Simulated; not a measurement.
# NaTeAg5Se2, PBE: a self-consistent calculation at fixed positions

Program: an electronic-structure code (development build), plane waves with its own PAW datasets. The cell is a known structure type with other elements put in, at an estimated volume. It was generated, and needn't be a real material.

## Input

Lengths are in Å, energies in eV and positions fractional. Keys for the starting density, mixing and convergence are left out.

```yaml
crystal:
  lattice:
    - [4.137753, 0.0, 0.0]
    - [0.0, 4.137753, 0.0]
    - [0.0, 0.0, 10.843]
  atoms:
    - { symbol: Na, position: [0.5, 0.5, 0.5] }
    - { symbol: Te, position: [0.5, 0.5, 0.0] }
    - { symbol: Ag, position: [0.0, 0.0, 0.0] }
    - { symbol: Ag, position: [0.0, 0.5, 0.1962] }
    - { symbol: Ag, position: [0.5, 0.0, 0.1962] }
    - { symbol: Ag, position: [0.0, 0.5, 0.8038] }
    - { symbol: Ag, position: [0.5, 0.0, 0.8038] }
    - { symbol: Se, position: [0.0, 0.0, 0.32073] }
    - { symbol: Se, position: [0.0, 0.0, 0.67927] }
kpoints:
  mp_grid: { grid: [4, 4, 2], shift: [0.0, 0.0, 0.5] }
magnetization:
  spin_polarized: false
scf:
  occupations: { method: methfessel_paxton, width: 0.0284 }
  lower_state_search: "off"
hamiltonian:
  pseudopotentials: { kind: paw }
  xc: pbe
basis:
  ecutwfc: 420
```

## Result

- Free energy: -57357.6139 eV per cell, -6373.0682 eV per atom (its zero depends on the PAW datasets)
- Energy extrapolated to zero smearing: -57357.6137 eV per cell
- Valence electrons: 152
- k-points at the start of the run: 6
- Spin: not polarised

Electrons near each atom are the smooth valence density's integral over a sphere (radii in Å: Na 1.40, Te 1.40, Ag 1.40, Se 1.40). The spheres may overlap, only waves up to 11 Å⁻¹ are summed, and the values aren't ionic charges.

| Atom | Electrons |
|---|---|
| Na 1 | 8.07 |
| Te 2 | 14.19 |
| Ag 3 | 18.12 |
| Ag 4 | 18.27 |
| Ag 5 | 18.27 |
| Ag 6 | 18.27 |
| Ag 7 | 18.27 |
| Se 8 | 15.29 |
| Se 9 | 15.29 |

Long-wave Fourier components of the smooth valence density, as its integral over the cell times exp(-iG·r), in electrons:

| h k l | d, Å | Re | Im |
|---|---|---|---|
| 0 0 1 | 10.843 | 35.9 | 0.00 |
| 0 0 2 | 5.421 | -31.7 | 0.00 |
| 0 1 0 | 4.138 | 21.8 | 0.00 |
| 1 0 0 | 4.138 | 21.8 | 0.00 |
| 0 1 1 | 3.866 | -0.28 | 0.00 |
| 0 1 -1 | 3.866 | -0.28 | 0.00 |
| 1 0 1 | 3.866 | -0.28 | 0.00 |
| 1 0 -1 | 3.866 | -0.28 | 0.00 |
| 0 0 3 | 3.614 | -6.55 | 0.00 |
| 0 1 2 | 3.289 | -18.0 | 0.00 |
| 0 1 -2 | 3.289 | -18.0 | 0.00 |
| 1 0 2 | 3.289 | -18.0 | 0.00 |
| 1 0 -2 | 3.289 | -18.0 | 0.00 |
| 1 1 0 | 2.926 | -0.03 | 0.00 |

This state isn't known to be the ground state.
